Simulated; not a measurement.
# F8Ta2As2, a composed functional: a self-consistent calculation at fixed positions

Program: an electronic-structure code (development build), plane waves with its own PAW datasets. The cell is a known structure type with other elements put in, then strained and with its atoms displaced. It was generated, and needn't be a real material.

## Input

Lengths are in Å, energies in eV and positions fractional. Keys for the starting density, mixing and convergence are left out.

```yaml
crystal:
  lattice:
    - [5.766743, -0.018947, 0.006542]
    - [-0.013994, 4.245691, -0.060883]
    - [-2.763608, -0.08934, 6.84961]
  atoms:
    - { symbol: F, position: [0.522051, 0.921609, 0.684202] }
    - { symbol: F, position: [0.456904, 0.442996, 0.286415] }
    - { symbol: Ta, position: [0.092163, 0.774655, 0.80332] }
    - { symbol: Ta, position: [0.884996, 0.333329, 0.248126] }
    - { symbol: F, position: [0.516447, 0.364157, 0.893234] }
    - { symbol: F, position: [0.498266, 0.809725, 0.133673] }
    - { symbol: As, position: [0.521646, 0.308649, 0.69295] }
    - { symbol: As, position: [0.438269, 0.784421, 0.326918] }
    - { symbol: F, position: [0.83406, 0.319999, 0.820194] }
    - { symbol: F, position: [0.183474, 0.878808, 0.156164] }
    - { symbol: F, position: [0.221881, 0.321352, 0.580467] }
    - { symbol: F, position: [0.746196, 0.809749, 0.419262] }
kpoints:
  mp_grid: { grid: [4, 4, 3], shift: [0.0, 0.0, 0.0] }
magnetization:
  spin_polarized: false
scf:
  occupations: { method: cold, width: 0.0552 }
  lower_state_search: "off"
hamiltonian:
  pseudopotentials: { kind: paw }
  xc: { exchange: { pbe: 0.58, rpw86: 0.42 }, correlation: pbe }
basis:
  ecutwfc: 420
```

## Result

- Free energy: -36128.0833 eV per cell, -3010.6736 eV per atom (its zero depends on the PAW datasets)
- Energy extrapolated to zero smearing: -36128.0821 eV per cell
- Valence electrons: 112
- k-points at the start of the run: 26
- Spin: not polarised

Electrons near each atom are the smooth valence density's integral over a sphere (radii in Å: F 0.96, Ta 1.40, As 1.40). The spheres may overlap, only waves up to 11 Å⁻¹ are summed, and the values aren't ionic charges.

| Atom | Electrons |
|---|---|
| F 1 | 6.88 |
| F 2 | 7.11 |
| Ta 3 | 10.70 |
| Ta 4 | 10.71 |
| F 5 | 7.05 |
| F 6 | 6.99 |
| As 7 | 18.68 |
| As 8 | 19.40 |
| F 9 | 6.85 |
| F 10 | 6.95 |
| F 11 | 6.90 |
| F 12 | 6.88 |

Long-wave Fourier components of the smooth valence density, as its integral over the cell times exp(-iG·r), in electrons:

| h k l | d, Å | Re | Im |
|---|---|---|---|
| 0 0 1 | 6.851 | -6.97 | -0.69 |
| 1 0 0 | 5.350 | -27.0 | -2.39 |
| 1 0 -1 | 5.279 | 10.4 | -1.96 |
| 0 1 0 | 4.244 | -5.46 | 2.42 |
| 0 1 -1 | 3.655 | -20.9 | 3.34 |
| 1 0 1 | 3.613 | 5.93 | 0.94 |
| 0 1 1 | 3.562 | 20.5 | -2.44 |
| 1 0 -2 | 3.548 | 19.5 | -4.57 |
| 0 0 2 | 3.425 | -35.2 | 3.57 |
| 1 -1 0 | 3.353 | -9.08 | -1.65 |
| 1 1 -1 | 3.317 | 43.7 | -3.04 |
| 1 -1 -1 | 3.299 | -32.7 | -13.1 |
| 1 1 0 | 3.298 | 12.1 | -6.34 |
| 2 0 -1 | 2.883 | -13.5 | -7.74 |

This state isn't known to be the ground state.
